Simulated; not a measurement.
# O4Se4TiGd4Br, a composed functional: a self-consistent calculation at fixed positions

Program: an electronic-structure code (development build), plane waves with its own PAW datasets. The cell is a crystal's, with a point defect. It was generated, and needn't be a real material.

## Input

Lengths are in Å, energies in eV and positions fractional. Keys for the starting density, mixing and convergence are left out.

```yaml
crystal:
  lattice:
    - [-0.045957, 4.013415, 0.017644]
    - [8.235858, -2.103166, 0.017181]
    - [-3.610736, 2.008324, -8.946133]
  atoms:
    - { symbol: O, position: [0.328344, 0.05297, 0.411898] }
    - { symbol: O, position: [0.699454, 0.964909, 0.590607] }
    - { symbol: Se, position: [0.597409, 0.235577, 0.979908] }
    - { symbol: Se, position: [0.382408, 0.766733, 0.010541] }
    - { symbol: Se, position: [0.115783, 0.584565, 0.364737] }
    - { symbol: Se, position: [0.879857, 0.400124, 0.625404] }
    - { symbol: Ti, position: [0.008178, 0.015035, 0.018739] }
    - { symbol: Gd, position: [0.465872, 0.281457, 0.333815] }
    - { symbol: Gd, position: [0.539664, 0.69024, 0.64926] }
    - { symbol: O, position: [0.936503, 0.113943, 0.220225] }
    - { symbol: O, position: [0.040634, 0.877671, 0.777941] }
    - { symbol: Gd, position: [0.773445, 0.861819, 0.326333] }
    - { symbol: Gd, position: [0.238953, 0.129345, 0.682024] }
    - { symbol: Br, position: [0.374839, 0.493262, 0.134418] }
kpoints:
  mp_grid: { grid: [5, 3, 2], shift: [0.0, 0.5, 0.5] }
magnetization:
  spin_polarized: false
scf:
  occupations: { method: cold, width: 0.2132 }
  lower_state_search: "off"
hamiltonian:
  pseudopotentials: { kind: paw }
  xc: { exchange: { rpw86: 0.85, rpbe: 0.15 }, correlation: pbe }
basis:
  ecutwfc: 420
```

## Result

- Free energy: -67156.6000 eV per cell, -4796.9000 eV per atom (its zero depends on the PAW datasets)
- Energy extrapolated to zero smearing: -67156.6570 eV per cell
- Valence electrons: 179
- k-points at the start of the run: 15
- Spin: not polarised

Electrons near each atom are the smooth valence density's integral over a sphere (radii in Å: O 0.95, Se 1.40, Ti 1.40, Gd 1.40, Br 1.40). The spheres may overlap, only waves up to 11 Å⁻¹ are summed, and the values aren't ionic charges.

| Atom | Electrons |
|---|---|
| O 1 | 5.63 |
| O 2 | 5.62 |
| Se 3 | 15.11 |
| Se 4 | 14.92 |
| Se 5 | 15.29 |
| Se 6 | 15.02 |
| Ti 7 | 11.08 |
| Gd 8 | 15.81 |
| Gd 9 | 15.71 |
| O 10 | 5.71 |
| O 11 | 5.57 |
| Gd 12 | 15.73 |
| Gd 13 | 15.72 |
| Br 14 | 6.37 |

Long-wave Fourier components of the smooth valence density, as its integral over the cell times exp(-iG·r), in electrons:

| h k l | d, Å | Re | Im |
|---|---|---|---|
| 0 0 1 | 8.943 | -15.9 | -6.09 |
| 0 1 0 | 7.612 | 14.9 | -3.06 |
| 0 1 -1 | 7.304 | 13.5 | -4.08 |
| 0 1 1 | 4.952 | 13.8 | 1.81 |
| 0 1 -2 | 4.702 | 4.35 | -2.90 |
| 0 0 2 | 4.472 | -0.18 | -5.76 |
| 0 2 -1 | 4.099 | -20.1 | 3.60 |
| 1 -1 1 | 3.886 | 1.25 | -1.20 |
| 1 0 0 | 3.853 | -11.4 | -2.77 |
| 0 2 0 | 3.806 | -15.9 | -4.55 |
| 1 -1 0 | 3.747 | 5.14 | 0.11 |
| 1 0 1 | 3.692 | -8.31 | -4.60 |
| 0 2 -2 | 3.652 | 2.31 | 8.91 |
| 1 -1 2 | 3.405 | -6.63 | -3.69 |

This state isn't known to be the ground state.
